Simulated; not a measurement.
# Y2Ge2Rb2S7, r2SCAN: a self-consistent calculation at fixed positions

Program: an electronic-structure code (development build), plane waves with its own PAW datasets. The cell is a crystal's, with a point defect. It was generated, and needn't be a real material.

## Input

Lengths are in Å, energies in eV and positions fractional. Keys for the starting density, mixing and convergence are left out.

```yaml
crystal:
  lattice:
    - [6.573333, -0.007651, 0.018108]
    - [-0.007905, 6.807912, -0.002498]
    - [-2.708592, 0.000101, 8.400626]
  atoms:
    - { symbol: "Y", position: [0.228454, 0.489211, 0.548108] }
    - { symbol: "Y", position: [0.800207, 0.976531, 0.45348] }
    - { symbol: Ge, position: [0.801768, 0.514958, 0.696506] }
    - { symbol: Ge, position: [0.238758, 0.059718, 0.340523] }
    - { symbol: Rb, position: [0.228834, 0.505338, 0.069195] }
    - { symbol: Rb, position: [0.760139, 0.982559, 0.946549] }
    - { symbol: S, position: [0.585885, 0.485912, 0.824962] }
    - { symbol: S, position: [0.446669, 0.001047, 0.157111] }
    - { symbol: S, position: [0.017738, 0.743618, 0.713916] }
    - { symbol: S, position: [0.988662, 0.269378, 0.279519] }
    - { symbol: S, position: [0.002249, 0.2385, 0.712647] }
    - { symbol: S, position: [0.536885, 0.58443, 0.42482] }
    - { symbol: S, position: [0.435987, 0.102395, 0.586502] }
kpoints:
  mp_grid: { grid: [3, 3, 2], shift: [0.5, 0.5, 0.5] }
magnetization:
  spin_polarized: false
scf:
  occupations: { method: fermi_dirac }
  lower_state_search: "off"
hamiltonian:
  pseudopotentials: { kind: paw }
  xc: r2scan
total_charge: -1
basis:
  ecutwfc: 500
```

## Result

- Free energy: -29230.9272 eV per cell, -2248.5329 eV per atom (its zero depends on the PAW datasets)
- Energy extrapolated to zero smearing: -29230.8475 eV per cell
- Valence electrons: 111
- k-points at the start of the run: 9
- Spin: not polarised

Electrons near each atom are the smooth valence density's integral over a sphere (radii in Å: Y 1.40, Ge 1.40, Rb 1.40, S 1.32). The spheres may overlap, only waves up to 11 Å⁻¹ are summed, and the values aren't ionic charges.

| Atom | Electrons |
|---|---|
| Y 1 | 8.77 |
| Y 2 | 8.68 |
| Ge 3 | 13.56 |
| Ge 4 | 13.28 |
| Rb 5 | 7.48 |
| Rb 6 | 7.47 |
| S 7 | 5.51 |
| S 8 | 5.28 |
| S 9 | 5.57 |
| S 10 | 5.51 |
| S 11 | 5.40 |
| S 12 | 5.33 |
| S 13 | 5.42 |

Long-wave Fourier components of the smooth valence density, as its integral over the cell times exp(-iG·r), in electrons:

| h k l | d, Å | Re | Im |
|---|---|---|---|
| 0 0 1 | 8.408 | -22.9 | 6.50 |
| 0 1 0 | 6.808 | -1.61 | -7.86 |
| 1 0 0 | 6.262 | 6.43 | -1.23 |
| 1 0 -1 | 5.966 | 19.4 | -2.62 |
| 0 1 -1 | 5.293 | 5.16 | 27.4 |
| 0 1 1 | 5.289 | -6.84 | -21.0 |
| 1 -1 0 | 4.614 | 5.49 | 2.35 |
| 1 1 0 | 4.603 | -10.1 | -4.34 |
| 1 -1 -1 | 4.491 | -16.2 | 9.15 |
| 1 1 -1 | 4.483 | 7.37 | 5.85 |
| 1 0 1 | 4.419 | -24.4 | 10.1 |
| 0 0 2 | 4.204 | -4.38 | -0.58 |
| 1 0 -2 | 4.118 | -7.17 | -1.28 |
| 1 -1 1 | 3.710 | 2.24 | 3.00 |

This state isn't known to be the ground state.
